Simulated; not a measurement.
# Yb4Au2, a composed functional +U: a self-consistent calculation at fixed positions

Program: an electronic-structure code (development build), plane waves with its own PAW datasets. The cell is a known structure type with other elements put in, at an estimated volume. It was generated, and needn't be a real material.

## Input

Lengths are in Å, energies in eV and positions fractional. Keys for the starting density, mixing and convergence are left out.

```yaml
crystal:
  lattice:
    - [0.0, 0.0, 5.57254537]
    - [3.47155921, -3.47155921, 2.78627318]
    - [3.47155921, 3.47155921, -2.78627318]
  atoms:
    - { symbol: Yb, position: [0.6588, 0.5, 0.8176] }
    - { symbol: Yb, position: [0.1588, 0.1824, 0.5] }
    - { symbol: Yb, position: [0.3412, 0.5, 0.1824] }
    - { symbol: Yb, position: [0.8412, 0.8176, 0.5] }
    - { symbol: Au, position: [0.25, 0.0, 0.0] }
    - { symbol: Au, position: [0.75, 0.0, 0.0] }
kpoints:
  mp_grid: { grid: [4, 4, 4], shift: [0.0, 0.5, 0.5] }
magnetization:
  spin_polarized: false
scf:
  occupations: { method: fermi_dirac }
hamiltonian:
  pseudopotentials: { kind: paw }
  xc: { exchange: r2scan, correlation: pbe }
  hubbard:
    projectors: all-electron-ortho-atomic
    sites: [{ species: Yb, l: f, u_eff: 4.22 }]
basis:
  ecutwfc: 500
```

## Result

- Free energy: -81538.1226 eV per cell, -13589.6871 eV per atom (its zero depends on the PAW datasets)
- Energy extrapolated to zero smearing: -81538.0517 eV per cell
- Valence electrons: 134
- k-points at the start of the run: 11
- Spin: not polarised

Electrons near each atom are the smooth valence density's integral over a sphere (radii in Å: Yb 1.40, Au 1.40). The spheres may overlap, only waves up to 11 Å⁻¹ are summed, and the values aren't ionic charges.

| Atom | Electrons |
|---|---|
| Yb 1 | 22.24 |
| Yb 2 | 22.24 |
| Yb 3 | 22.24 |
| Yb 4 | 22.24 |
| Au 5 | 18.11 |
| Au 6 | 18.11 |

Eigenvalues of the Hubbard occupation matrices (for one spin):

- Yb 1 4f: 0.98 0.99 0.99 0.99 0.99 0.99 1.00
- Yb 2 4f: 0.98 0.99 0.99 0.99 0.99 0.99 1.00
- Yb 3 4f: 0.98 0.99 0.99 0.99 0.99 0.99 1.00
- Yb 4 4f: 0.98 0.99 0.99 0.99 0.99 0.99 1.00

Long-wave Fourier components of the smooth valence density, as the integral over the cell of the density times exp(-iG·r), in electrons:

| h k l | d, Å | Re | Im |
|---|---|---|---|
| 0 1 0 | 4.910 | 7.49 | 0.00 |
| 0 0 1 | 4.910 | 7.49 | 0.00 |
| 0 1 1 | 3.472 | -2.99 | 0.00 |
| 0 1 -1 | 3.472 | -2.99 | 0.00 |
| 2 1 -1 | 2.786 | 41.2 | 0.00 |
| 1 0 1 | 2.712 | -47.5 | 0.00 |
| 1 0 -2 | 2.712 | 47.5 | 0.00 |
| 1 1 1 | 2.712 | 47.5 | 0.00 |
| 1 2 0 | 2.712 | -47.5 | 0.00 |
| 1 -1 0 | 2.712 | 47.5 | 0.00 |
| 1 -1 -1 | 2.712 | -47.5 | 0.00 |
| 1 1 -2 | 2.712 | -47.5 | 0.00 |
| 1 2 -1 | 2.712 | 47.5 | 0.00 |
| 0 2 0 | 2.455 | 28.7 | 0.00 |

This state isn't known to be the ground state.
